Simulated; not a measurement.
# S8Lu4Cd2, a composed functional: a self-consistent calculation at fixed positions

Program: an electronic-structure code (development build), plane waves with its own PAW datasets. The cell is strained, with displaced atoms. It was generated, and needn't be a real material.

## Input

Lengths are in Å, energies in eV and positions fractional. Keys for the starting density, mixing and convergence are left out.

```yaml
crystal:
  lattice:
    - [0.161651, 5.199367, 5.33001]
    - [5.616432, 0.000218, 5.491444]
    - [5.548342, 5.292711, 0.068308]
  atoms:
    - { symbol: S, position: [0.381108, 0.381646, 0.37842] }
    - { symbol: S, position: [0.386331, 0.850961, 0.891284] }
    - { symbol: S, position: [0.357069, 0.412079, 0.865906] }
    - { symbol: S, position: [0.869033, 0.382886, 0.862749] }
    - { symbol: S, position: [0.875088, 0.367558, 0.371916] }
    - { symbol: S, position: [0.871381, 0.880065, 0.880923] }
    - { symbol: S, position: [0.368935, 0.868048, 0.373641] }
    - { symbol: S, position: [0.880976, 0.869576, 0.350323] }
    - { symbol: Lu, position: [0.626341, 0.625617, 0.638293] }
    - { symbol: Lu, position: [0.141879, 0.61619, 0.611343] }
    - { symbol: Lu, position: [0.601534, 0.628568, 0.125731] }
    - { symbol: Lu, position: [0.64937, 0.115864, 0.61415] }
    - { symbol: Cd, position: [0.968816, 0.010874, 0.00124] }
    - { symbol: Cd, position: [0.270854, 0.240679, 0.230736] }
kpoints:
  mp_grid: { grid: [3, 3, 3], shift: [0.5, 0.0, 0.5] }
magnetization:
  spin_polarized: false
scf:
  occupations: { method: fermi_dirac }
  lower_state_search: "off"
hamiltonian:
  pseudopotentials: { kind: paw }
  xc: { exchange: r2scan, correlation: pbesol }
basis:
  ecutwfc: 500
```

## Result

- Free energy: -82869.3611 eV per cell, -5919.2401 eV per atom (its zero depends on the PAW datasets)
- Energy extrapolated to zero smearing: -82869.3611 eV per cell
- Valence electrons: 188
- k-points at the start of the run: 14
- Spin: not polarised

Electrons near each atom are the smooth valence density's integral over a sphere (radii in Å: S 1.32, Lu 1.40, Cd 1.40). The spheres may overlap, only waves up to 11 Å⁻¹ are summed, and the values aren't ionic charges.

| Atom | Electrons |
|---|---|
| S 1 | 5.60 |
| S 2 | 5.61 |
| S 3 | 5.64 |
| S 4 | 5.61 |
| S 5 | 5.54 |
| S 6 | 5.62 |
| S 7 | 5.58 |
| S 8 | 5.66 |
| Lu 9 | 22.93 |
| Lu 10 | 22.94 |
| Lu 11 | 23.00 |
| Lu 12 | 22.82 |
| Cd 13 | 19.24 |
| Cd 14 | 18.99 |

Long-wave Fourier components of the smooth valence density, as its integral over the cell times exp(-iG·r), in electrons:

| h k l | d, Å | Re | Im |
|---|---|---|---|
| 0 1 0 | 6.287 | -13.9 | 14.8 |
| 1 1 1 | 6.285 | -11.0 | -14.8 |
| 0 0 1 | 6.189 | -12.0 | 11.7 |
| 1 0 0 | 6.044 | -17.3 | 15.5 |
| 0 1 1 | 5.497 | -0.20 | -4.13 |
| 1 1 0 | 5.372 | 7.49 | 3.40 |
| 1 0 1 | 5.245 | -6.52 | 3.45 |
| 1 2 1 | 3.926 | 30.5 | 8.35 |
| 1 1 2 | 3.829 | 30.6 | 9.09 |
| 0 1 -1 | 3.787 | 30.4 | 2.49 |
| 1 0 -1 | 3.763 | 29.6 | -2.13 |
| 1 -1 0 | 3.761 | 29.8 | 13.4 |
| 2 1 1 | 3.719 | 28.5 | 10.6 |
| 1 2 2 | 3.344 | 42.6 | -42.6 |

This state isn't known to be the ground state.
